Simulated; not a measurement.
# O8W2K4, PBE: a self-consistent calculation at fixed positions

Program: an electronic-structure code (development build), plane waves with its own PAW datasets. The cell is disordered. It was generated, and needn't be a real material.

## Input

Lengths are in Å, energies in eV and positions fractional. Keys for the starting density, mixing and convergence are left out.

```yaml
crystal:
  lattice:
    - [5.720774, 0.94027, -0.276784]
    - [-0.681068, 6.782495, -0.287706]
    - [0.220471, -0.081202, 7.221225]
  atoms:
    - { symbol: O, position: [0.634208, 0.673193, 0.850046] }
    - { symbol: O, position: [0.972285, 0.482363, 0.337423] }
    - { symbol: W, position: [0.555383, 0.899803, 0.402304] }
    - { symbol: W, position: [0.177408, 0.168245, 0.249999] }
    - { symbol: O, position: [0.768977, 0.219929, 0.327499] }
    - { symbol: O, position: [0.704271, 0.934969, 0.792293] }
    - { symbol: O, position: [0.423803, 0.914656, 0.905243] }
    - { symbol: O, position: [0.86581, 0.78153, 0.191143] }
    - { symbol: O, position: [0.919891, 0.801249, 0.940665] }
    - { symbol: O, position: [0.824743, 0.566387, 0.032484] }
    - { symbol: K, position: [0.297186, 0.603975, 0.093581] }
    - { symbol: K, position: [0.479281, 0.391991, 0.585946] }
    - { symbol: K, position: [0.062594, 0.788322, 0.576861] }
    - { symbol: K, position: [0.989501, 0.245267, 0.827743] }
kpoints:
  mp_grid: { grid: [3, 3, 3], shift: [0.0, 0.5, 0.5] }
magnetization:
  spin_polarized: false
scf:
  occupations: { method: fermi_dirac }
  lower_state_search: "off"
hamiltonian:
  pseudopotentials: { kind: paw }
  xc: pbe
basis:
  ecutwfc: 420
```

## Result

- Free energy: -31425.9437 eV per cell, -2244.7103 eV per atom (its zero depends on the PAW datasets)
- Energy extrapolated to zero smearing: -31425.6453 eV per cell
- Valence electrons: 112
- k-points at the start of the run: 14
- Spin: not polarised

Electrons near each atom are the smooth valence density's integral over a sphere (radii in Å: O 0.95, W 1.40, K 1.40). The spheres may overlap, only waves up to 11 Å⁻¹ are summed, and the values aren't ionic charges.

| Atom | Electrons |
|---|---|
| O 1 | 5.30 |
| O 2 | 5.33 |
| W 3 | 11.83 |
| W 4 | 11.78 |
| O 5 | 5.31 |
| O 6 | 5.29 |
| O 7 | 5.26 |
| O 8 | 5.30 |
| O 9 | 5.30 |
| O 10 | 5.30 |
| K 11 | 7.89 |
| K 12 | 7.86 |
| K 13 | 7.88 |
| K 14 | 7.84 |

Long-wave Fourier components of the smooth valence density, as its integral over the cell times exp(-iG·r), in electrons:

| h k l | d, Å | Re | Im |
|---|---|---|---|
| 0 0 1 | 7.213 | 3.40 | -10.4 |
| 0 1 0 | 6.798 | 6.31 | 13.4 |
| 1 0 0 | 5.791 | 5.97 | 8.46 |
| 0 1 -1 | 5.089 | 2.13 | 9.53 |
| 0 1 1 | 4.816 | -12.5 | 11.0 |
| 1 1 0 | 4.554 | -16.8 | -4.32 |
| 1 0 -1 | 4.551 | 15.0 | 8.56 |
| 1 0 1 | 4.481 | 0.85 | -4.48 |
| 1 -1 0 | 4.276 | 4.16 | 6.68 |
| 1 1 -1 | 3.940 | -1.17 | -16.9 |
| 1 1 1 | 3.768 | -7.71 | 1.03 |
| 1 -1 1 | 3.716 | 5.95 | 7.25 |
| 1 -1 -1 | 3.642 | 7.65 | -2.43 |
| 0 0 2 | 3.606 | -5.00 | 15.9 |

This state isn't known to be the ground state.
